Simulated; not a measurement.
# PbF6Ni, revPBE: a self-consistent calculation at fixed positions

Program: an electronic-structure code (development build), plane waves with its own PAW datasets. The cell is a crystal's, with a point defect. It was generated, and needn't be a real material.

## Input

Lengths are in Å, energies in eV and positions fractional. Keys for the starting density, mixing and convergence are left out.

```yaml
crystal:
  lattice:
    - [2.538239, 4.381613, 0.053739]
    - [-2.566975, 4.398204, 0.065775]
    - [-0.001202, -2.864797, 4.502705]
  atoms:
    - { symbol: Pb, position: [0.497059, 0.500116, 0.49771] }
    - { symbol: F, position: [0.99804, 0.004235, 0.0104] }
    - { symbol: F, position: [0.245501, 0.629188, 0.769442] }
    - { symbol: F, position: [0.895757, 0.243113, 0.770672] }
    - { symbol: F, position: [0.626241, 0.903204, 0.760246] }
    - { symbol: Ni, position: [0.78081, 0.382985, 0.245403] }
    - { symbol: F, position: [0.104531, 0.755048, 0.240471] }
    - { symbol: F, position: [0.38092, 0.105864, 0.244015] }
kpoints:
  mp_grid: { grid: [4, 4, 4], shift: [0.5, 0.0, 0.0] }
magnetization:
  spin_polarized: false
scf:
  occupations: { method: fermi_dirac }
  lower_state_search: "off"
hamiltonian:
  pseudopotentials: { kind: paw }
  xc: revpbe
basis:
  ecutwfc: 420
```

## Result

- Free energy: -22606.2293 eV per cell, -2825.7787 eV per atom (its zero depends on the PAW datasets)
- Energy extrapolated to zero smearing: -22606.0699 eV per cell
- Valence electrons: 74
- k-points at the start of the run: 32
- Spin: not polarised

Electrons near each atom are the smooth valence density's integral over a sphere (radii in Å: Pb 1.40, F 0.96, Ni 1.38). The spheres may overlap, only waves up to 11 Å⁻¹ are summed, and the values aren't ionic charges.

| Atom | Electrons |
|---|---|
| Pb 1 | 12.64 |
| F 2 | 6.56 |
| F 3 | 6.68 |
| F 4 | 6.64 |
| F 5 | 6.63 |
| Ni 6 | 17.60 |
| F 7 | 6.67 |
| F 8 | 6.67 |

Long-wave Fourier components of the smooth valence density, as its integral over the cell times exp(-iG·r), in electrons:

| h k l | d, Å | Re | Im |
|---|---|---|---|
| 0 0 1 | 4.541 | -0.90 | -9.81 |
| 0 1 0 | 4.231 | -8.72 | -6.23 |
| 1 0 0 | 4.199 | 0.39 | 8.82 |
| 1 1 -1 | 4.144 | 6.75 | 3.69 |
| 1 1 0 | 3.736 | 22.3 | -7.60 |
| 0 1 -1 | 3.681 | 23.7 | -6.99 |
| 1 0 -1 | 3.680 | 10.4 | 2.84 |
| 0 1 1 | 2.723 | 3.10 | 5.88 |
| 1 0 1 | 2.706 | 16.6 | -2.20 |
| 1 1 -2 | 2.656 | 5.05 | 6.38 |
| 1 -1 0 | 2.553 | -10.0 | -3.93 |
| 1 2 -1 | 2.546 | -5.68 | -6.97 |
| 2 1 -1 | 2.531 | -4.58 | 8.50 |
| 1 1 1 | 2.344 | -8.12 | -3.59 |

This state isn't known to be the ground state.
